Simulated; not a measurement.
# CoCr, revPBE with spin-orbit coupling: a self-consistent calculation at fixed positions

Program: an electronic-structure code (development build), plane waves with its own PAW datasets. The cell is a known structure type with other elements put in, at an estimated volume. It was generated, and needn't be a real material.

## Input

Lengths are in Å, energies in eV and positions fractional. Keys for the starting density, mixing and convergence are left out.

```yaml
crystal:
  lattice:
    - [2.49876979, 0.0, 0.0]
    - [0.0, 2.49876979, 0.0]
    - [0.0, 0.0, 3.53379413]
  atoms:
    - { symbol: Co, position: [0.0, 0.0, 0.0], spin: 2.75, spin_axis: [-0.53419, 0.31286, -0.78534] }
    - { symbol: Cr, position: [0.5, 0.5, 0.5], spin: 2.75, spin_axis: [0.85309, -0.50166, -0.14346] }
kpoints:
  mp_grid: { grid: [7, 7, 5], shift: [0.5, 0.5, 0.5] }
magnetization:
  noncollinear: true
  spin_orbit: true
scf:
  occupations: { method: fermi_dirac }
hamiltonian:
  pseudopotentials: { kind: paw_fr }
  xc: revpbe
basis:
  ecutwfc: 420
```

## Result

The moments were held by a constraint that the input above leaves out: spin_locking {"lock_directions": true}.

- Free energy: -8510.8707 eV per cell, -4255.4354 eV per atom (its zero depends on the PAW datasets)
- Energy extrapolated to zero smearing: -8510.8343 eV per cell
- Valence electrons: 31
- k-points at the start of the run: 123
- Spin: spinor wavefunctions, with every site's spin moment under 0.01 μB

Electrons near each atom are the smooth valence density's integral over a sphere (radii in Å: Co 1.39, Cr 1.40). The spheres may overlap, only waves up to 11 Å⁻¹ are summed, and the values aren't ionic charges.

| Atom | Electrons |
|---|---|
| Co 1 | 17.27 |
| Cr 2 | 13.94 |

Long-wave Fourier components of the smooth valence density, as the integral over the cell of the density times exp(-iG·r), in electrons:

| h k l | d, Å | Re | Im |
|---|---|---|---|
| 0 0 1 | 3.534 | 3.22 | 0.00 |
| 0 1 0 | 2.499 | 3.18 | 0.00 |
| 1 0 0 | 2.499 | 3.18 | 0.00 |
| 0 1 1 | 2.040 | 16.4 | 0.00 |
| 0 1 -1 | 2.040 | 16.4 | 0.00 |
| 1 0 1 | 2.040 | 16.4 | 0.00 |
| 1 0 -1 | 2.040 | 16.4 | 0.00 |
| 0 0 2 | 1.767 | 14.1 | 0.00 |
| 1 1 0 | 1.767 | 14.1 | 0.00 |
| 1 -1 0 | 1.767 | 14.1 | 0.00 |
| 1 1 1 | 1.580 | 2.70 | 0.00 |
| 1 1 -1 | 1.580 | 2.70 | 0.00 |
| 1 -1 1 | 1.580 | 2.70 | 0.00 |
| 1 -1 -1 | 1.580 | 2.70 | 0.00 |
